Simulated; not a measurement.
# ZrTe4Ag2Rb2, a composed functional: a self-consistent calculation at fixed positions

Program: an electronic-structure code (development build), plane waves with its own PAW datasets. The cell is a known structure type with other elements put in, at an estimated volume. It was generated, and needn't be a real material.

## Input

Lengths are in Å, energies in eV and positions fractional. Keys for the starting density, mixing and convergence are left out.

```yaml
crystal:
  lattice:
    - [6.522049, 0.0, 0.0]
    - [3.261024, -7.598367, 0.0]
    - [0.0, 0.0, -6.532071]
  atoms:
    - { symbol: Zr, position: [0.0, 0.0, 0.0] }
    - { symbol: Te, position: [0.13618, 0.21242, 0.24098] }
    - { symbol: Te, position: [0.86382, 0.78758, 0.24098] }
    - { symbol: Te, position: [0.3486, 0.78758, 0.75902] }
    - { symbol: Te, position: [0.6514, 0.21242, 0.75902] }
    - { symbol: Ag, position: [0.0, 0.0, 0.5] }
    - { symbol: Ag, position: [0.5, 0.0, 0.0] }
    - { symbol: Rb, position: [0.5, 0.5, 0.2603] }
    - { symbol: Rb, position: [0.0, 0.5, 0.7397] }
kpoints:
  mp_grid: { grid: [2, 1, 2], shift: [0, 0, 0] }
magnetization:
  spin_polarized: false
scf:
  occupations: { method: fermi_dirac }
hamiltonian:
  pseudopotentials: { kind: paw }
  xc: { preset: r2scan0, exx: 0.121 }
basis:
  ecutwfc: 500
```

## Result

The hybrid ran on the mesh above. Its free energy and density were then corrected to a 3×3×3 mesh, by adding the change that an r2SCAN run showed between the two meshes.

- Free energy: -53945.6182 eV per cell, -5993.9576 eV per atom (its zero depends on the PAW datasets)
- Valence electrons: 132
- k-points at the start of the run: 4
- Spin: not polarised

Electrons near each atom are the smooth valence density's integral over a sphere (radii in Å: Zr 1.40, Te 1.40, Ag 1.40, Rb 1.40). The spheres may overlap, only waves up to 11 Å⁻¹ are summed, and the values aren't ionic charges.

| Atom | Electrons |
|---|---|
| Zr 1 | 9.97 |
| Te 2 | 14.21 |
| Te 3 | 14.21 |
| Te 4 | 14.21 |
| Te 5 | 14.21 |
| Ag 6 | 18.07 |
| Ag 7 | 18.08 |
| Rb 8 | 7.44 |
| Rb 9 | 7.44 |

Long-wave Fourier components of the smooth valence density, as its integral over the cell times exp(-iG·r), in electrons:

| h k l | d, Å | Re | Im |
|---|---|---|---|
| 0 1 0 | 7.598 | 44.2 | 0.00 |
| 0 0 1 | 6.532 | 12.2 | 0.00 |
| 1 0 0 | 5.993 | 11.7 | 0.00 |
| 1 1 0 | 5.993 | 11.7 | 0.00 |
| 0 1 1 | 4.953 | 10.2 | 0.00 |
| 0 1 -1 | 4.953 | 10.2 | 0.00 |
| 1 0 1 | 4.416 | -22.7 | -18.4 |
| 1 0 -1 | 4.416 | -22.7 | 18.4 |
| 1 1 1 | 4.416 | -22.6 | 18.4 |
| 1 1 -1 | 4.416 | -22.6 | -18.4 |
| 1 -1 0 | 4.001 | 6.57 | 0.00 |
| 1 2 0 | 4.001 | 6.57 | 0.00 |
| 0 2 0 | 3.799 | 6.93 | 0.00 |
| 1 -1 1 | 3.412 | -20.9 | -47.5 |

This state isn't known to be the ground state.
